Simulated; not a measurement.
# Rb4, PBE: a self-consistent calculation at fixed positions

Program: an electronic-structure code (development build), plane waves with its own PAW datasets. The cell is a known structure type with other elements put in, at an estimated volume. It was generated, and needn't be a real material.

## Input

Lengths are in Å, energies in eV and positions fractional. Keys for the starting density, mixing and convergence are left out.

```yaml
crystal:
  lattice:
    - [1.993284, 3.452467, 0.0]
    - [-1.993284, 3.452467, 0.0]
    - [0.0, 0.0, 12.909874]
  atoms:
    - { symbol: Rb, position: [0.0, 0.0, 0.0] }
    - { symbol: Rb, position: [0.0, 0.0, 0.5] }
    - { symbol: Rb, position: [0.33333, 0.33334, 0.75] }
    - { symbol: Rb, position: [0.66666, 0.66667, 0.25] }
kpoints:
  mp_grid: { grid: [5, 5, 2], shift: [0.0, 0.0, 0.5] }
magnetization:
  spin_polarized: false
scf:
  occupations: { method: cold, width: 0.0949 }
  lower_state_search: "off"
hamiltonian:
  pseudopotentials: { kind: paw }
  xc: pbe
basis:
  ecutwfc: 420
```

## Result

- Free energy: -13067.0732 eV per cell, -3266.7683 eV per atom (its zero depends on the PAW datasets)
- Energy extrapolated to zero smearing: -13067.0713 eV per cell
- Valence electrons: 36
- k-points at the start of the run: 5
- Spin: not polarised

Electrons near each atom are the smooth valence density's integral over a sphere (radii in Å: Rb 1.40). The spheres may overlap, only waves up to 11 Å⁻¹ are summed, and the values aren't ionic charges.

| Atom | Electrons |
|---|---|
| Rb 1 | 7.49 |
| Rb 2 | 7.49 |
| Rb 3 | 7.49 |
| Rb 4 | 7.49 |

Long-wave Fourier components of the smooth valence density, as its integral over the cell times exp(-iG·r), in electrons:

| h k l | d, Å | Re | Im |
|---|---|---|---|
| 0 1 0 | 3.453 | 4.79 | 0.00 |
| 1 1 0 | 3.453 | 4.79 | 0.00 |
| 1 0 0 | 3.453 | 4.79 | 0.00 |
| 0 1 1 | 3.335 | 8.03 | 0.00 |
| 0 1 -1 | 3.335 | -8.03 | 0.00 |
| 1 1 1 | 3.335 | -8.03 | 0.00 |
| 1 1 -1 | 3.335 | 8.03 | 0.00 |
| 1 0 1 | 3.335 | 8.03 | 0.00 |
| 1 0 -1 | 3.335 | -8.03 | 0.00 |
| 0 0 4 | 3.228 | 17.9 | 0.00 |
| 0 1 2 | 3.044 | 12.6 | 0.00 |
| 0 1 -2 | 3.044 | 12.6 | 0.00 |
| 1 1 2 | 3.044 | 12.6 | 0.00 |
| 1 1 -2 | 3.044 | 12.6 | 0.00 |

This state isn't known to be the ground state.
